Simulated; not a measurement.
# Ag4O4Rb4, r2SCAN: a self-consistent calculation at fixed positions

Program: an electronic-structure code (development build), plane waves with its own PAW datasets. The cell is strained, with displaced atoms. It was generated, and needn't be a real material.

## Input

Lengths are in Å, energies in eV and positions fractional. Keys for the starting density, mixing and convergence are left out.

```yaml
crystal:
  lattice:
    - [-0.034318, -0.053672, 5.77321]
    - [5.005853, -5.007326, 2.903715]
    - [5.037134, 5.004289, -2.964391]
  atoms:
    - { symbol: Ag, position: [0.111241, 0.019081, 0.229] }
    - { symbol: Ag, position: [0.139722, 0.691605, 0.982563] }
    - { symbol: Ag, position: [0.858203, 0.982251, 0.708682] }
    - { symbol: Ag, position: [0.861417, 0.302345, 0.998656] }
    - { symbol: O, position: [0.017699, 0.297232, 0.272738] }
    - { symbol: O, position: [0.340855, 0.707685, 0.30765] }
    - { symbol: O, position: [0.037086, 0.714795, 0.750668] }
    - { symbol: O, position: [0.783725, 0.264421, 0.727972] }
    - { symbol: Rb, position: [0.195781, 0.318536, 0.708608] }
    - { symbol: Rb, position: [0.512794, 0.326397, 0.356542] }
    - { symbol: Rb, position: [0.839458, 0.69937, 0.320245] }
    - { symbol: Rb, position: [0.523687, 0.670673, 0.694571] }
kpoints:
  mp_grid: { grid: [4, 3, 3], shift: [0.5, 0.5, 0.5] }
magnetization:
  spin_polarized: false
scf:
  occupations: { method: fermi_dirac }
  lower_state_search: "off"
hamiltonian:
  pseudopotentials: { kind: paw }
  xc: r2scan
basis:
  ecutwfc: 500
```

## Result

- Free energy: -45798.5461 eV per cell, -3816.5455 eV per atom (its zero depends on the PAW datasets)
- Energy extrapolated to zero smearing: -45798.5460 eV per cell
- Valence electrons: 136
- k-points at the start of the run: 18
- Spin: not polarised

Electrons near each atom are the smooth valence density's integral over a sphere (radii in Å: Ag 1.40, O 0.95, Rb 1.40). The spheres may overlap, only waves up to 11 Å⁻¹ are summed, and the values aren't ionic charges.

| Atom | Electrons |
|---|---|
| Ag 1 | 18.19 |
| Ag 2 | 18.94 |
| Ag 3 | 18.40 |
| Ag 4 | 18.52 |
| O 5 | 5.67 |
| O 6 | 5.54 |
| O 7 | 5.97 |
| O 8 | 5.70 |
| Rb 9 | 7.50 |
| Rb 10 | 7.51 |
| Rb 11 | 7.48 |
| Rb 12 | 7.50 |

Long-wave Fourier components of the smooth valence density, as the integral over the cell of the density times exp(-iG·r), in electrons:

| h k l | d, Å | Re | Im |
|---|---|---|---|
| 0 1 0 | 7.073 | 5.03 | -0.20 |
| 0 0 1 | 7.068 | 16.5 | 3.49 |
| 1 1 -1 | 5.035 | 40.6 | -5.20 |
| 1 0 -1 | 5.030 | 44.2 | -5.71 |
| 0 1 1 | 5.021 | -11.6 | -2.02 |
| 1 1 0 | 4.979 | 37.5 | 0.66 |
| 0 1 -1 | 4.978 | -3.91 | 0.21 |
| 1 0 0 | 4.953 | 45.1 | 1.81 |
| 1 0 -2 | 3.573 | -11.0 | 6.62 |
| 1 1 -2 | 3.567 | 2.65 | 6.17 |
| 1 2 -1 | 3.550 | -4.88 | -1.03 |
| 1 -1 -1 | 3.545 | -10.9 | 1.93 |
| 1 2 0 | 3.538 | -14.6 | 1.68 |
| 0 2 0 | 3.537 | -25.0 | -1.27 |

This state isn't known to be the ground state.
